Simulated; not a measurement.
# Ag4O4Ni2, PBE +U: a self-consistent calculation at fixed positions

Program: an electronic-structure code (development build), plane waves with its own PAW datasets. The cell matches entry 1528977 of the Crystallography Open Database, at 1.017 times its volume per atom.

## Input

Lengths are in Å, energies in eV and positions fractional. Keys for the starting density, mixing and convergence are left out.

```yaml
crystal:
  lattice:
    - [1.46583901, 0.8463034, 8.07689411]
    - [-2.93167801, 1.6926068, 16.15378822]
    - [0.0, -1.6926068, 8.07689411]
  atoms:
    - { symbol: Ag, position: [0.2137, 0.10685, 0.2137] }
    - { symbol: Ag, position: [0.2137, 0.60685, 0.2137] }
    - { symbol: Ag, position: [0.7863, 0.39315, 0.7863] }
    - { symbol: Ag, position: [0.7863, 0.89315, 0.7863] }
    - { symbol: O, position: [0.3762, 0.1881, 0.3762] }
    - { symbol: O, position: [0.3762, 0.6881, 0.3762] }
    - { symbol: O, position: [0.6238, 0.3119, 0.6238] }
    - { symbol: O, position: [0.6238, 0.8119, 0.6238] }
    - { symbol: Ni, position: [0.0, 0.0, 0.0] }
    - { symbol: Ni, position: [0.0, 0.5, 0.0] }
kpoints:
  mp_grid: { grid: [7, 4, 7], shift: [0.0, 0.5, 0.0] }
magnetization:
  spin_polarized: true
scf:
  occupations: { method: gaussian, width: 0.0223 }
hamiltonian:
  pseudopotentials: { kind: paw }
  xc: pbe
  hubbard:
    projectors: all-electron-ortho-atomic
    sites: [{ species: Ni, l: d, u_eff: 4.99 }]
basis:
  ecutwfc: 420
```

## Result

- Free energy: -44301.7785 eV per cell, -4430.1778 eV per atom (its zero depends on the PAW datasets)
- Energy extrapolated to zero smearing: -44301.7780 eV per cell
- Valence electrons: 136
- k-points at the start of the run: 56
- Spin: collinear
- Total spin moment of the cell: about 2.3 μB

Electrons near each atom are the smooth valence density's integral over a sphere (radii in Å: Ag 1.40, O 0.95, Ni 1.38). The spheres may overlap, only waves up to 11 Å⁻¹ are summed, and the values aren't ionic charges. The spin moments are the program's own, from other spheres that don't overlap.

| Atom | Electrons | Spin moment, μB |
|---|---|---|
| Ag 1 | 18.00 | -0.01 |
| Ag 2 | 18.00 | -0.01 |
| Ag 3 | 18.00 | -0.01 |
| Ag 4 | 18.00 | -0.01 |
| O 5 | 5.61 | -0.13 |
| O 6 | 5.61 | -0.13 |
| O 7 | 5.61 | -0.13 |
| O 8 | 5.61 | -0.13 |
| Ni 9 | 18.18 | 1.33 |
| Ni 10 | 18.18 | 1.33 |

Long-wave Fourier components of the smooth valence density, as its integral over the cell times exp(-iG·r), in electrons:

| h k l | d, Å | Re | Im |
|---|---|---|---|
| 1 2 1 | 8.077 | 5.19 | 0.00 |
| 2 4 2 | 4.038 | 17.4 | 0.00 |
| 3 6 3 | 2.692 | 54.0 | 0.00 |
| 0 0 1 | 2.525 | 23.4 | 0.00 |
| 1 0 0 | 2.525 | 23.4 | 0.00 |
| 0 2 0 | 2.525 | 23.4 | 0.00 |
| 1 2 0 | 2.485 | -14.1 | 0.00 |
| 0 2 1 | 2.485 | -14.1 | 0.00 |
| 1 0 1 | 2.485 | -14.1 | 0.00 |
| 1 2 2 | 2.342 | 33.8 | 0.00 |
| 2 2 1 | 2.342 | 33.8 | 0.00 |
| 1 4 1 | 2.342 | 33.8 | 0.00 |
| 2 4 1 | 2.249 | 68.3 | 0.00 |
| 1 4 2 | 2.249 | 68.3 | 0.00 |

This state isn't known to be the ground state.
